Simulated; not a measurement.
# SmNO2, r2SCANh: a self-consistent calculation at fixed positions

Program: an electronic-structure code (development build), plane waves with its own PAW datasets. The cell is a known structure type with other elements put in, at an estimated volume. It was generated, and needn't be a real material.

## Input

Lengths are in Å, energies in eV and positions fractional. Keys for the starting density, mixing and convergence are left out.

```yaml
crystal:
  lattice:
    - [-1.84505232, 2.90839076, 2.83358547]
    - [3.69010365, 0.0, 0.0]
    - [1.84505232, 2.90839076, -2.83358547]
  atoms:
    - { symbol: Sm, position: [0.58833, 0.0, 0.58833], spin: 5.0 }
    - { symbol: "N", position: [0.12277, 0.0, 0.12277] }
    - { symbol: O, position: [0.19646, 0.19646, 0.80354] }
    - { symbol: O, position: [0.80354, 0.80354, 0.19646] }
kpoints:
  mp_grid: { grid: [5, 6, 5], shift: [0, 0, 0] }
magnetization:
  spin_polarized: true
scf:
  occupations: { method: fermi_dirac, width: 0.026 }
hamiltonian:
  pseudopotentials: { kind: paw }
  xc: r2scanh
basis:
  ecutwfc: 500
```

## Result

- Free energy: -9779.1177 eV per cell, -2444.7794 eV per atom (its zero depends on the PAW datasets)
- Energy extrapolated to zero smearing: -9779.1177 eV per cell
- Valence electrons: 33
- k-points at the start of the run: 48
- Spin: collinear
- Total spin moment of the cell: about 5.0 μB

Electrons near each atom are the smooth valence density's integral over a sphere (radii in Å: Sm 1.40, N 1.02, O 0.95). The spheres may overlap, only waves up to 11 Å⁻¹ are summed, and the values aren't ionic charges. The spin moments are the program's own, from other spheres that don't overlap.

| Atom | Electrons | Spin moment, μB |
|---|---|---|
| Sm 1 | 13.74 | 5.70 |
| N 2 | 5.67 | -0.32 |
| O 3 | 5.95 | -0.11 |
| O 4 | 5.95 | -0.11 |

Long-wave Fourier components of the smooth valence density, as its integral over the cell times exp(-iG·r), in electrons:

| h k l | d, Å | Re | Im |
|---|---|---|---|
| 0 0 1 | 4.059 | -3.37 | 3.03 |
| 1 0 0 | 4.059 | -3.37 | 3.03 |
| 0 1 1 | 3.116 | 3.60 | 2.54 |
| 1 -1 0 | 3.116 | 3.60 | 2.54 |
| 0 1 0 | 3.092 | 15.4 | 0.00 |
| 1 -1 -1 | 3.092 | 15.4 | 0.00 |
| 1 0 1 | 2.908 | 12.4 | -10.7 |
| 1 0 -1 | 2.834 | 4.65 | 0.00 |
| 1 1 1 | 2.119 | 4.50 | -7.22 |
| 0 1 2 | 2.119 | 4.50 | -7.22 |
| 1 -1 1 | 2.119 | 4.50 | -7.22 |
| 2 -1 0 | 2.119 | 4.50 | -7.22 |
| 1 1 0 | 2.096 | -8.56 | 1.46 |
| 1 -1 -2 | 2.096 | -8.56 | -1.46 |

This state isn't known to be the ground state. A hybrid can settle in a wrong state on a partly filled d or f shell, so these values are doubtful.
